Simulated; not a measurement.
# La2Pd6, PBE: a self-consistent calculation at fixed positions

Program: an electronic-structure code (development build), plane waves with its own PAW datasets. The cell is a known structure type with other elements put in, then strained and with its atoms displaced. It was generated, and needn't be a real material.

## Input

Lengths are in Å, energies in eV and positions fractional. Keys for the starting density, mixing and convergence are left out.

```yaml
crystal:
  lattice:
    - [6.033241, 0.001038, -0.055393]
    - [-3.015722, 5.017076, -0.105246]
    - [-0.044189, -0.122458, 4.944256]
  atoms:
    - { symbol: La, position: [0.3154, 0.675092, 0.267197] }
    - { symbol: La, position: [0.663814, 0.342103, 0.791223] }
    - { symbol: Pd, position: [0.8879, 0.703434, 0.234916] }
    - { symbol: Pd, position: [0.166922, 0.829146, 0.777551] }
    - { symbol: Pd, position: [0.354203, 0.173099, 0.241107] }
    - { symbol: Pd, position: [0.180528, 0.314668, 0.762721] }
    - { symbol: Pd, position: [0.819018, 0.166484, 0.264851] }
    - { symbol: Pd, position: [0.646754, 0.861052, 0.745678] }
kpoints:
  mp_grid: { grid: [4, 4, 4], shift: [0.0, 0.5, 0.5] }
magnetization:
  spin_polarized: false
scf:
  occupations: { method: fermi_dirac }
  lower_state_search: "off"
hamiltonian:
  pseudopotentials: { kind: paw }
  xc: pbe
basis:
  ecutwfc: 420
```

## Result

- Free energy: -54342.3027 eV per cell, -6792.7878 eV per atom (its zero depends on the PAW datasets)
- Energy extrapolated to zero smearing: -54342.2695 eV per cell
- Valence electrons: 130
- k-points at the start of the run: 32
- Spin: not polarised

Electrons near each atom are the smooth valence density's integral over a sphere (radii in Å: La 1.40, Pd 1.40). The spheres may overlap, only waves up to 11 Å⁻¹ are summed, and the values aren't ionic charges.

| Atom | Electrons |
|---|---|
| La 1 | 8.46 |
| La 2 | 8.46 |
| Pd 3 | 17.34 |
| Pd 4 | 17.37 |
| Pd 5 | 17.36 |
| Pd 6 | 17.26 |
| Pd 7 | 17.30 |
| Pd 8 | 17.31 |

Long-wave Fourier components of the smooth valence density, as its integral over the cell times exp(-iG·r), in electrons:

| h k l | d, Å | Re | Im |
|---|---|---|---|
| 1 -1 0 | 5.170 | 1.26 | -3.06 |
| 1 0 0 | 5.168 | 6.83 | -3.77 |
| 0 1 0 | 5.013 | 14.0 | -0.64 |
| 0 0 1 | 4.939 | 5.39 | -0.31 |
| 1 0 -1 | 3.648 | -12.2 | 1.61 |
| 0 1 -1 | 3.612 | 10.3 | 0.56 |
| 1 -1 1 | 3.591 | -15.6 | -3.20 |
| 1 -1 -1 | 3.552 | 17.0 | -8.72 |
| 1 0 1 | 3.498 | 14.8 | -6.35 |
| 0 1 1 | 3.431 | -11.6 | 0.91 |
| 2 -1 0 | 3.016 | -15.6 | -11.1 |
| 1 -2 0 | 2.924 | -15.8 | 7.90 |
| 1 1 0 | 2.923 | -13.2 | 9.82 |
| 2 -1 -1 | 2.595 | -2.39 | -1.44 |

This state isn't known to be the ground state.
